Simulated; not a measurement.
# Al3Er3Sn2Ni, PBE: a self-consistent calculation at fixed positions

Program: an electronic-structure code (development build), plane waves with its own PAW datasets. The cell is disordered. It was generated, and needn't be a real material.

## Input

Lengths are in Å, energies in eV and positions fractional. Keys for the starting density, mixing and convergence are left out.

```yaml
crystal:
  lattice:
    - [6.332225, -2.074836, -0.376673]
    - [0.47538, 6.441902, -0.057308]
    - [0.007099, -1.385186, 5.226503]
  atoms:
    - { symbol: Al, position: [0.789458, 0.474327, 0.666033] }
    - { symbol: Al, position: [0.887005, 0.782429, 0.124691] }
    - { symbol: Al, position: [0.174784, 0.128852, 0.145198] }
    - { symbol: Er, position: [0.144244, 0.835303, 0.608278] }
    - { symbol: Er, position: [0.64035, 0.333398, 0.126006] }
    - { symbol: Er, position: [0.673042, 0.955121, 0.586486] }
    - { symbol: Sn, position: [0.414638, 0.510524, 0.589353] }
    - { symbol: Sn, position: [0.232737, 0.643711, 0.047016] }
    - { symbol: Ni, position: [0.069525, 0.276803, 0.679746] }
kpoints:
  mp_grid: { grid: [3, 3, 4], shift: [0.5, 0.0, 0.5] }
magnetization:
  spin_polarized: false
scf:
  occupations: { method: fermi_dirac }
  lower_state_search: "off"
hamiltonian:
  pseudopotentials: { kind: paw }
  xc: pbe
basis:
  ecutwfc: 420
```

## Result

- Free energy: -55759.0244 eV per cell, -6195.4472 eV per atom (its zero depends on the PAW datasets)
- Energy extrapolated to zero smearing: -55758.1838 eV per cell
- Valence electrons: 121
- k-points at the start of the run: 18
- Spin: not polarised

Electrons near each atom are the smooth valence density's integral over a sphere (radii in Å: Al 1.40, Er 1.40, Sn 1.40, Ni 1.38). The spheres may overlap, only waves up to 11 Å⁻¹ are summed, and the values aren't ionic charges.

| Atom | Electrons |
|---|---|
| Al 1 | 2.20 |
| Al 2 | 2.17 |
| Al 3 | 1.90 |
| Er 4 | 20.10 |
| Er 5 | 20.04 |
| Er 6 | 20.03 |
| Sn 7 | 12.48 |
| Sn 8 | 12.36 |
| Ni 9 | 17.51 |

Long-wave Fourier components of the smooth valence density, as its integral over the cell times exp(-iG·r), in electrons:

| h k l | d, Å | Re | Im |
|---|---|---|---|
| 1 0 0 | 6.474 | -0.18 | -6.78 |
| 0 1 0 | 6.046 | -3.60 | -0.72 |
| 0 0 1 | 5.211 | -21.7 | 24.5 |
| 1 -1 0 | 5.072 | -10.4 | 8.32 |
| 0 1 -1 | 4.597 | -16.0 | -25.0 |
| 1 0 -1 | 4.140 | -20.1 | -13.6 |
| 1 -1 1 | 4.043 | -36.5 | -12.3 |
| 1 0 1 | 3.983 | 8.58 | 20.5 |
| 1 1 0 | 3.967 | 28.1 | 14.8 |
| 0 1 1 | 3.513 | -26.2 | 0.66 |
| 1 1 -1 | 3.510 | 4.73 | 10.1 |
| 1 -1 -1 | 3.329 | 11.9 | -24.7 |
| 2 0 0 | 3.237 | -11.3 | -46.7 |
| 2 -1 0 | 3.193 | -1.36 | 0.68 |

This state isn't known to be the ground state.
